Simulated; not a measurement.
# Ag4Cd7MnAu4, PBE +U: a self-consistent calculation at fixed positions

Program: an electronic-structure code (development build), plane waves with its own PAW datasets. The cell is a crystal's, with a point defect. It was generated, and needn't be a real material.

## Input

Lengths are in Å, energies in eV and positions fractional. Keys for the starting density, mixing and convergence are left out.

```yaml
crystal:
  lattice:
    - [-3.27801, 6.538832, 3.303037]
    - [3.266544, -3.224474, 6.504724]
    - [3.332035, 3.295136, 0.002585]
  atoms:
    - { symbol: Ag, position: [0.994051, 0.003863, 0.014352] }
    - { symbol: Ag, position: [0.000206, 0.501993, 0.471746] }
    - { symbol: Ag, position: [0.507032, 0.750324, 0.753045] }
    - { symbol: Ag, position: [0.505763, 0.237277, 0.25779] }
    - { symbol: Cd, position: [0.144812, 0.1642, 0.440035] }
    - { symbol: Cd, position: [0.094488, 0.676613, 0.967829] }
    - { symbol: Cd, position: [0.632925, 0.954724, 0.206605] }
    - { symbol: Mn, position: [0.614276, 0.433856, 0.714255], spin: 4.5 }
    - { symbol: Cd, position: [0.365198, 0.538002, 0.282154] }
    - { symbol: Cd, position: [0.355987, 0.05677, 0.820033] }
    - { symbol: Cd, position: [0.841382, 0.319442, 0.09292] }
    - { symbol: Cd, position: [0.866523, 0.806839, 0.585745] }
    - { symbol: Au, position: [0.304127, 0.412257, 0.860292] }
    - { symbol: Au, position: [0.259694, 0.86284, 0.413069] }
    - { symbol: Au, position: [0.769379, 0.093605, 0.599565] }
    - { symbol: Au, position: [0.759342, 0.616947, 0.131984] }
kpoints:
  mp_grid: { grid: [3, 3, 4], shift: [0.0, 0.5, 0.0] }
magnetization:
  spin_polarized: true
scf:
  occupations: { method: fermi_dirac }
hamiltonian:
  pseudopotentials: { kind: paw }
  xc: pbe
  hubbard:
    sites: [{ species: Mn, l: d, u_eff: 6.81 }]
    projectors: all-electron-ortho-atomic
basis:
  ecutwfc: 420
```

## Result

- Free energy: -144635.9812 eV per cell, -9039.7488 eV per atom (its zero depends on the PAW datasets)
- Energy extrapolated to zero smearing: -144635.8952 eV per cell
- Valence electrons: 307
- k-points at the start of the run: 19
- Spin: collinear

Electrons near each atom are the smooth valence density's integral over a sphere (radii in Å: Ag 1.40, Cd 1.40, Mn 1.40, Au 1.40). The spheres may overlap, only waves up to 11 Å⁻¹ are summed, and the values aren't ionic charges. The spin moments are the program's own, from other spheres that don't overlap.

| Atom | Electrons | Spin moment, μB |
|---|---|---|
| Ag 1 | 18.17 | 0.00 |
| Ag 2 | 18.16 | 0.00 |
| Ag 3 | 18.13 | 0.01 |
| Ag 4 | 18.27 | 0.01 |
| Cd 5 | 18.85 | 0.00 |
| Cd 6 | 18.95 | 0.00 |
| Cd 7 | 18.96 | 0.00 |
| Mn 8 | 14.08 | 4.33 |
| Cd 9 | 19.07 | 0.00 |
| Cd 10 | 18.86 | 0.00 |
| Cd 11 | 18.95 | 0.00 |
| Cd 12 | 18.97 | 0.00 |
| Au 13 | 18.12 | 0.04 |
| Au 14 | 17.91 | 0.00 |
| Au 15 | 17.98 | 0.00 |
| Au 16 | 18.01 | 0.01 |

Eigenvalues of the Hubbard occupation matrices (spin up; spin down):

- Mn 8 3d: 0.99 0.99 1.00 1.00 1.00; 0.03 0.03 0.05 0.05 0.08

Long-wave Fourier components of the smooth valence density, as its integral over the cell times exp(-iG·r), in electrons:

| h k l | d, Å | Re | Im |
|---|---|---|---|
| 0 1 0 | 7.845 | 3.90 | 4.79 |
| 1 0 0 | 7.586 | -1.14 | 1.69 |
| 1 -1 0 | 5.987 | 3.22 | -4.71 |
| 1 1 0 | 5.041 | -0.02 | 13.5 |
| 0 0 1 | 4.488 | 0.21 | -11.1 |
| 1 0 1 | 4.466 | 3.49 | 0.55 |
| 0 1 1 | 3.993 | -24.3 | 6.32 |
| 1 -1 1 | 3.958 | -1.30 | 7.04 |
| 0 2 0 | 3.922 | 19.4 | -8.24 |
| 1 1 1 | 3.809 | 15.1 | 4.17 |
| 0 1 -1 | 3.805 | 0.57 | -5.63 |
| 2 0 0 | 3.793 | -5.30 | 17.7 |
| 1 -2 0 | 3.755 | 8.41 | 4.23 |
| 2 -1 0 | 3.668 | -10.3 | -16.0 |

This state isn't known to be the ground state.
